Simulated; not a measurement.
# Te4Pr2Se2, PBE: a self-consistent calculation at fixed positions

Program: an electronic-structure code (development build), plane waves with its own PAW datasets. The cell is disordered. It was generated, and needn't be a real material.

## Input

Lengths are in Å, energies in eV and positions fractional. Keys for the starting density, mixing and convergence are left out.

```yaml
crystal:
  lattice:
    - [5.730404, 0.964456, 0.190781]
    - [0.00889, 7.206463, -0.969339]
    - [-0.071582, 0.506808, 5.866626]
  atoms:
    - { symbol: Te, position: [0.495333, 0.520395, 0.98877] }
    - { symbol: Te, position: [0.220341, 0.631228, 0.413646] }
    - { symbol: Te, position: [0.764322, 0.925518, 0.441124] }
    - { symbol: Te, position: [0.067398, 0.250908, 0.967602] }
    - { symbol: Pr, position: [0.95059, 0.743236, 0.926246] }
    - { symbol: Pr, position: [0.777531, 0.387639, 0.484113] }
    - { symbol: Se, position: [0.40118, 0.922494, 0.768606] }
    - { symbol: Se, position: [0.590047, 0.138019, 0.075449] }
kpoints:
  mp_grid: { grid: [3, 3, 3], shift: [0.0, 0.5, 0.5] }
magnetization:
  spin_polarized: false
scf:
  occupations: { method: fermi_dirac }
  lower_state_search: "off"
hamiltonian:
  pseudopotentials: { kind: paw }
  xc: pbe
basis:
  ecutwfc: 420
```

## Result

- Free energy: -52730.0269 eV per cell, -6591.2534 eV per atom (its zero depends on the PAW datasets)
- Energy extrapolated to zero smearing: -52729.5150 eV per cell
- Valence electrons: 122
- k-points at the start of the run: 14
- Spin: not polarised

Electrons near each atom are the smooth valence density's integral over a sphere (radii in Å: Te 1.40, Pr 1.40, Se 1.40). The spheres may overlap, only waves up to 11 Å⁻¹ are summed, and the values aren't ionic charges.

| Atom | Electrons |
|---|---|
| Te 1 | 14.10 |
| Te 2 | 14.11 |
| Te 3 | 14.08 |
| Te 4 | 14.03 |
| Pr 5 | 10.36 |
| Pr 6 | 10.35 |
| Se 7 | 14.88 |
| Se 8 | 14.91 |

Long-wave Fourier components of the smooth valence density, as its integral over the cell times exp(-iG·r), in electrons:

| h k l | d, Å | Re | Im |
|---|---|---|---|
| 0 1 0 | 7.166 | 2.66 | 3.99 |
| 0 0 1 | 5.877 | 15.9 | 2.87 |
| 1 0 0 | 5.733 | -9.78 | 6.27 |
| 1 1 0 | 4.882 | 3.78 | 11.2 |
| 0 1 -1 | 4.669 | 5.94 | -26.5 |
| 0 1 1 | 4.428 | -6.29 | -10.9 |
| 1 0 1 | 4.195 | 0.04 | -8.79 |
| 1 -1 0 | 4.158 | -16.4 | 10.6 |
| 1 0 -1 | 4.018 | -18.8 | -3.86 |
| 1 1 1 | 3.755 | 19.8 | -14.7 |
| 1 1 -1 | 3.755 | -26.7 | 1.77 |
| 0 2 0 | 3.583 | 4.24 | -0.36 |
| 1 -1 1 | 3.499 | 18.9 | -7.82 |
| 1 -1 -1 | 3.298 | 5.46 | -5.55 |

This state isn't known to be the ground state.
